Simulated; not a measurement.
# Rh8Pr4, PBE +U: a self-consistent calculation at fixed positions

Program: an electronic-structure code (development build), plane waves with its own PAW datasets. The cell matches entry 1538206 of the Crystallography Open Database, at 1.008 times its volume per atom.

## Input

Lengths are in Å, energies in eV and positions fractional. Keys for the starting density, mixing and convergence are left out.

```yaml
crystal:
  lattice:
    - [3.80046375, 7.60092751, 3.80046375]
    - [3.80046375, 0.0, 3.80046375]
    - [-3.80046375, 0.0, 3.80046375]
  atoms:
    - { symbol: Rh, position: [0.125, 0.625, 0.5], spin: 1.0 }
    - { symbol: Rh, position: [0.625, 0.625, 0.0], spin: 1.0 }
    - { symbol: Rh, position: [0.375, 0.625, 0.75], spin: 1.0 }
    - { symbol: Rh, position: [0.875, 0.625, 0.25], spin: 1.0 }
    - { symbol: Rh, position: [0.375, 0.625, 0.25], spin: 1.0 }
    - { symbol: Rh, position: [0.875, 0.625, 0.75], spin: 1.0 }
    - { symbol: Rh, position: [0.125, 0.125, 0.5], spin: 1.0 }
    - { symbol: Rh, position: [0.625, 0.125, 0.0], spin: 1.0 }
    - { symbol: Pr, position: [0.0, 0.0, 0.0], spin: 2.0 }
    - { symbol: Pr, position: [0.5, 0.0, 0.5], spin: 2.0 }
    - { symbol: Pr, position: [0.25, 0.25, 0.0], spin: 2.0 }
    - { symbol: Pr, position: [0.75, 0.25, 0.5], spin: 2.0 }
kpoints:
  mp_grid: { grid: [3, 4, 4], shift: [0.0, 0.5, 0.0] }
magnetization:
  spin_polarized: true
scf:
  occupations: { method: cold, width: 0.0117 }
hamiltonian:
  pseudopotentials: { kind: paw }
  xc: pbe
  hubbard:
    projectors: all-electron-ortho-atomic
    sites:
      - { species: Pr, l: f, u_eff: 4.84 }
      - { species: Rh, l: d, u_eff: 3.22 }
basis:
  ecutwfc: 420
```

## Result

- Free energy: -78948.9259 eV per cell, -6579.0772 eV per atom (its zero depends on the PAW datasets)
- Energy extrapolated to zero smearing: -78948.9260 eV per cell
- Valence electrons: 188
- k-points at the start of the run: 24 (the crystal's symmetry wasn't imposed)
- Spin: collinear
- Total spin moment of the cell: about 7.5 μB

Electrons near each atom are the smooth valence density's integral over a sphere (radii in Å: Rh 1.40, Pr 1.40). The spheres may overlap, only waves up to 11 Å⁻¹ are summed, and the values aren't ionic charges. The spin moments are the program's own, from other spheres that don't overlap.

| Atom | Electrons | Spin moment, μB |
|---|---|---|
| Rh 1 | 16.44 | -0.10 |
| Rh 2 | 16.44 | -0.10 |
| Rh 3 | 16.44 | -0.12 |
| Rh 4 | 16.44 | -0.12 |
| Rh 5 | 16.44 | -0.12 |
| Rh 6 | 16.44 | -0.12 |
| Rh 7 | 16.44 | -0.10 |
| Rh 8 | 16.44 | -0.10 |
| Pr 9 | 10.48 | 2.04 |
| Pr 10 | 10.48 | 2.04 |
| Pr 11 | 10.48 | 2.04 |
| Pr 12 | 10.48 | 2.04 |

Long-wave Fourier components of the smooth valence density, as its integral over the cell times exp(-iG·r), in electrons:

| h k l | d, Å | Re | Im |
|---|---|---|---|
| 1 0 1 | 4.388 | -21.7 | 21.8 |
| 0 1 0 | 4.388 | -21.8 | 21.8 |
| 1 0 -1 | 4.388 | -21.8 | 21.7 |
| 2 1 0 | 4.388 | -21.8 | -21.8 |
| 1 -1 1 | 2.687 | 18.5 | 0.01 |
| 1 -1 -1 | 2.687 | 18.5 | -0.01 |
| 3 1 1 | 2.687 | 18.5 | 0.01 |
| 3 1 -1 | 2.687 | 18.5 | -0.01 |
| 0 0 2 | 2.687 | 18.5 | 0.01 |
| 2 2 0 | 2.687 | 18.5 | 0.00 |
| 2 -1 0 | 2.292 | 29.9 | -29.9 |
| 3 0 1 | 2.292 | 30.0 | 29.9 |
| 3 0 -1 | 2.292 | 29.9 | 30.0 |
| 4 1 0 | 2.292 | 29.9 | -29.9 |

This state isn't known to be the ground state. An open f shell has many self-consistent states, and a run often ends in a higher one.
